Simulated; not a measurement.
# NEr3In, PBE: a self-consistent calculation at fixed positions

Program: an electronic-structure code (development build), plane waves with its own PAW datasets. The cell matches entry 1533901 of the Crystallography Open Database, at 1.002 times its volume per atom.

## Input

Lengths are in Å, energies in eV and positions fractional. Keys for the starting density, mixing and convergence are left out.

```yaml
crystal:
  lattice:
    - [4.740578, 0.0, 0.0]
    - [0.0, 4.740578, 0.0]
    - [0.0, 0.0, 4.740578]
  atoms:
    - { symbol: "N", position: [0.5, 0.5, 0.5] }
    - { symbol: Er, position: [0.5, 0.5, 0.0] }
    - { symbol: Er, position: [0.0, 0.5, 0.5] }
    - { symbol: Er, position: [0.5, 0.0, 0.5] }
    - { symbol: In, position: [0.0, 0.0, 0.0] }
kpoints:
  mp_grid: { grid: [4, 4, 4], shift: [0.0, 0.0, 0.0] }
magnetization:
  spin_polarized: false
scf:
  occupations: { method: fermi_dirac }
  lower_state_search: "off"
hamiltonian:
  pseudopotentials: { kind: paw }
  xc: pbe
basis:
  ecutwfc: 420
```

## Result

- Free energy: -42244.3365 eV per cell, -8448.8673 eV per atom (its zero depends on the PAW datasets)
- Energy extrapolated to zero smearing: -42243.5453 eV per cell
- Valence electrons: 84
- k-points at the start of the run: 10
- Spin: not polarised

Electrons near each atom are the smooth valence density's integral over a sphere (radii in Å: N 1.02, Er 1.40, In 1.40). The spheres may overlap, only waves up to 11 Å⁻¹ are summed, and the values aren't ionic charges.

| Atom | Electrons |
|---|---|
| N 1 | 4.88 |
| Er 2 | 20.13 |
| Er 3 | 20.13 |
| Er 4 | 20.13 |
| In 5 | 11.60 |

Long-wave Fourier components of the smooth valence density, as its integral over the cell times exp(-iG·r), in electrons:

| h k l | d, Å | Re | Im |
|---|---|---|---|
| 0 0 1 | 4.741 | -12.3 | 0.00 |
| 0 1 0 | 4.741 | -12.3 | 0.00 |
| 1 0 0 | 4.741 | -12.3 | 0.00 |
| 0 1 1 | 3.352 | -3.41 | 0.00 |
| 0 1 -1 | 3.352 | -3.41 | 0.00 |
| 1 0 1 | 3.352 | -3.41 | 0.00 |
| 1 0 -1 | 3.352 | -3.41 | 0.00 |
| 1 1 0 | 3.352 | -3.41 | 0.00 |
| 1 -1 0 | 3.352 | -3.41 | 0.00 |
| 1 1 1 | 2.737 | 44.6 | 0.00 |
| 1 1 -1 | 2.737 | 44.6 | 0.00 |
| 1 -1 1 | 2.737 | 44.6 | 0.00 |
| 1 -1 -1 | 2.737 | 44.6 | 0.00 |
| 0 0 2 | 2.370 | 45.2 | 0.00 |

This state isn't known to be the ground state.
